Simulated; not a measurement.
# BaThO3, r2SCAN: a self-consistent calculation at fixed positions

Program: an electronic-structure code (development build), plane waves with its own PAW datasets. The cell matches entry 1010407 of the Crystallography Open Database, at 1.028 times its volume per atom.

## Input

Lengths are in Å, energies in eV and positions fractional. Keys for the starting density, mixing and convergence are left out.

```yaml
crystal:
  lattice:
    - [4.520634, 0.0, 0.0]
    - [0.0, 4.520634, 0.0]
    - [0.0, 0.0, 4.520634]
  atoms:
    - { symbol: Ba, position: [0.0, 0.0, 0.0] }
    - { symbol: Th, position: [0.5, 0.5, 0.5] }
    - { symbol: O, position: [0.5, 0.5, 0.0] }
    - { symbol: O, position: [0.0, 0.5, 0.5] }
    - { symbol: O, position: [0.5, 0.0, 0.5] }
kpoints:
  mp_grid: { grid: [4, 4, 4], shift: [0.0, 0.0, 0.0] }
magnetization:
  spin_polarized: false
scf:
  occupations: { method: fermi_dirac }
  lower_state_search: "off"
hamiltonian:
  pseudopotentials: { kind: paw }
  xc: r2scan
basis:
  ecutwfc: 500
```

## Result

- Free energy: -20924.5522 eV per cell, -4184.9104 eV per atom (its zero depends on the PAW datasets)
- Energy extrapolated to zero smearing: -20924.5522 eV per cell
- Valence electrons: 40
- k-points at the start of the run: 10
- Spin: not polarised

Electrons near each atom are the smooth valence density's integral over a sphere (radii in Å: Ba 1.40, Th 1.40, O 0.95). The spheres may overlap, only waves up to 11 Å⁻¹ are summed, and the values aren't ionic charges.

| Atom | Electrons |
|---|---|
| Ba 1 | 7.28 |
| Th 2 | 8.89 |
| O 3 | 5.74 |
| O 4 | 5.74 |
| O 5 | 5.74 |

Long-wave Fourier components of the smooth valence density, as its integral over the cell times exp(-iG·r), in electrons:

| h k l | d, Å | Re | Im |
|---|---|---|---|
| 0 0 1 | 4.521 | -6.69 | 0.00 |
| 0 1 0 | 4.521 | -6.69 | 0.00 |
| 1 0 0 | 4.521 | -6.69 | 0.00 |
| 0 1 1 | 3.197 | 3.44 | 0.00 |
| 0 1 -1 | 3.197 | 3.44 | 0.00 |
| 1 0 1 | 3.197 | 3.44 | 0.00 |
| 1 0 -1 | 3.197 | 3.44 | 0.00 |
| 1 1 0 | 3.197 | 3.44 | 0.00 |
| 1 -1 0 | 3.197 | 3.44 | 0.00 |
| 1 1 1 | 2.610 | 12.1 | 0.00 |
| 1 1 -1 | 2.610 | 12.1 | 0.00 |
| 1 -1 1 | 2.610 | 12.1 | 0.00 |
| 1 -1 -1 | 2.610 | 12.1 | 0.00 |
| 0 0 2 | 2.260 | 14.3 | 0.00 |

This state isn't known to be the ground state.
